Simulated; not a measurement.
# Fe2Ti2O8, a composed functional: a self-consistent calculation at fixed positions

Program: an electronic-structure code (development build), plane waves with its own PAW datasets. The cell is a known structure type with other elements put in, at an estimated volume. It was generated, and needn't be a real material.

## Input

Lengths are in Å, energies in eV and positions fractional. Keys for the starting density, mixing and convergence are left out.

```yaml
crystal:
  lattice:
    - [0.0, 3.76497658, 0.0]
    - [6.14416941, -1.88248829, 0.0]
    - [1.98309751, 0.0, -6.25150829]
  atoms:
    - { symbol: Fe, position: [0.1947, 0.3894, 0.2012] }
    - { symbol: Fe, position: [0.8053, 0.6106, 0.7988] }
    - { symbol: Ti, position: [0.1023, 0.2046, 0.7709] }
    - { symbol: Ti, position: [0.8977, 0.7954, 0.2291] }
    - { symbol: O, position: [0.262, 0.524, 0.854] }
    - { symbol: O, position: [0.738, 0.476, 0.146] }
    - { symbol: O, position: [0.362, 0.724, 0.201] }
    - { symbol: O, position: [0.638, 0.276, 0.799] }
    - { symbol: O, position: [0.058, 0.116, 0.131] }
    - { symbol: O, position: [0.942, 0.884, 0.869] }
    - { symbol: O, position: [0.135, 0.27, 0.489] }
    - { symbol: O, position: [0.865, 0.73, 0.511] }
kpoints:
  mp_grid: { grid: [5, 3, 3], shift: [0.0, 0.0, 0.0] }
magnetization:
  spin_polarized: false
scf:
  occupations: { method: fermi_dirac }
  lower_state_search: "off"
hamiltonian:
  pseudopotentials: { kind: paw }
  xc:
    exchange: { pbe: { weight: 1.0, kappa: 0.976, mu: 0.159 } }
    correlation: { pbe: { weight: 1.0, beta: 0.0825 } }
basis:
  ecutwfc: 420
```

## Result

- Free energy: -18372.9154 eV per cell, -1531.0763 eV per atom (its zero depends on the PAW datasets)
- Energy extrapolated to zero smearing: -18372.6906 eV per cell
- Valence electrons: 104
- k-points at the start of the run: 23
- Spin: not polarised

Electrons near each atom are the smooth valence density's integral over a sphere (radii in Å: Fe 1.40, Ti 1.40, O 0.95). The spheres may overlap, only waves up to 11 Å⁻¹ are summed, and the values aren't ionic charges.

| Atom | Electrons |
|---|---|
| Fe 1 | 16.51 |
| Fe 2 | 16.51 |
| Ti 3 | 12.04 |
| Ti 4 | 12.04 |
| O 5 | 5.60 |
| O 6 | 5.60 |
| O 7 | 5.66 |
| O 8 | 5.66 |
| O 9 | 5.66 |
| O 10 | 5.66 |
| O 11 | 5.68 |
| O 12 | 5.68 |

Long-wave Fourier components of the smooth valence density, as its integral over the cell times exp(-iG·r), in electrons:

| h k l | d, Å | Re | Im |
|---|---|---|---|
| 0 0 1 | 6.252 | 18.1 | 0.00 |
| 0 1 0 | 5.857 | -22.1 | 0.00 |
| 0 1 1 | 5.115 | -1.51 | 0.00 |
| 0 1 -1 | 3.746 | -8.50 | 0.00 |
| 1 0 0 | 3.584 | 29.7 | 0.00 |
| 1 -1 0 | 3.584 | 29.7 | 0.00 |
| 1 0 1 | 3.242 | -12.8 | 0.00 |
| 1 -1 -1 | 3.242 | -12.8 | 0.00 |
| 0 1 2 | 3.187 | 6.63 | 0.00 |
| 0 0 2 | 3.126 | -34.4 | 0.00 |
| 0 2 1 | 3.026 | 33.3 | 0.00 |
| 1 0 -1 | 2.992 | 15.3 | 0.00 |
| 1 -1 1 | 2.992 | 15.3 | 0.00 |
| 0 2 0 | 2.928 | -15.4 | 0.00 |

This state isn't known to be the ground state.
